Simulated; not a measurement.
# In2Ge4La4, PBE0: a self-consistent calculation at fixed positions

Program: an electronic-structure code (development build), plane waves with its own PAW datasets. The cell is a known structure type with other elements put in, then strained and with its atoms displaced. It was generated, and needn't be a real material.

## Input

Lengths are in Å, energies in eV and positions fractional. Keys for the starting density, mixing and convergence are left out.

```yaml
crystal:
  lattice:
    - [7.611133, -0.026488, -0.03733]
    - [-0.026488, 7.786011, -0.088468]
    - [-0.021544, -0.051057, 4.447575]
  atoms:
    - { symbol: In, position: [0.994169, 0.004158, 0.974234] }
    - { symbol: In, position: [0.496164, 0.490613, 0.9975] }
    - { symbol: Ge, position: [0.393558, 0.874422, 0.983592] }
    - { symbol: Ge, position: [0.099607, 0.3953, 0.987138] }
    - { symbol: Ge, position: [0.649392, 0.118627, 0.003469] }
    - { symbol: Ge, position: [0.881159, 0.616655, 0.976765] }
    - { symbol: La, position: [0.156682, 0.679812, 0.481139] }
    - { symbol: La, position: [0.302492, 0.197412, 0.474188] }
    - { symbol: La, position: [0.836621, 0.301588, 0.482012] }
    - { symbol: La, position: [0.672526, 0.84149, 0.530873] }
kpoints:
  mp_grid: { grid: [2, 1, 3], shift: [0, 0, 0] }
magnetization:
  spin_polarized: false
scf:
  occupations: { method: fermi_dirac }
hamiltonian:
  pseudopotentials: { kind: paw }
  xc: pbe0
basis:
  ecutwfc: 420
```

## Result

The hybrid ran on the mesh above. Its free energy and density were then corrected to a 3×3×4 mesh, by adding the change that a PBE run showed between the two meshes.

- Free energy: -53406.6495 eV per cell, -5340.6649 eV per atom (its zero depends on the PAW datasets)
- Valence electrons: 126
- k-points at the start of the run: 4
- Spin: not polarised

Electrons near each atom are the smooth valence density's integral over a sphere (radii in Å: In 1.40, Ge 1.40, La 1.40). The spheres may overlap, only waves up to 11 Å⁻¹ are summed, and the values aren't ionic charges.

| Atom | Electrons |
|---|---|
| In 1 | 11.48 |
| In 2 | 11.40 |
| Ge 3 | 12.91 |
| Ge 4 | 13.11 |
| Ge 5 | 13.03 |
| Ge 6 | 13.04 |
| La 7 | 8.20 |
| La 8 | 8.14 |
| La 9 | 8.23 |
| La 10 | 8.21 |

Long-wave Fourier components of the smooth valence density, as its integral over the cell times exp(-iG·r), in electrons:

| h k l | d, Å | Re | Im |
|---|---|---|---|
| 0 1 0 | 7.784 | -0.10 | -1.22 |
| 1 0 0 | 7.611 | 4.78 | 3.50 |
| 1 -1 0 | 5.461 | -12.8 | 6.33 |
| 1 1 0 | 5.423 | -9.58 | 1.81 |
| 0 0 1 | 4.447 | 39.7 | 4.00 |
| 0 1 -1 | 3.900 | 1.57 | 0.13 |
| 0 2 0 | 3.892 | 8.04 | 1.19 |
| 1 0 -1 | 3.856 | 1.67 | 1.83 |
| 0 1 1 | 3.824 | -4.94 | 1.82 |
| 1 0 1 | 3.823 | -1.49 | 4.92 |
| 2 0 0 | 3.805 | 9.33 | 0.38 |
| 1 1 -1 | 3.478 | -1.27 | 1.36 |
| 1 -2 0 | 3.475 | -14.6 | 5.76 |
| 1 -1 1 | 3.463 | -4.98 | 2.80 |

This state isn't known to be the ground state.
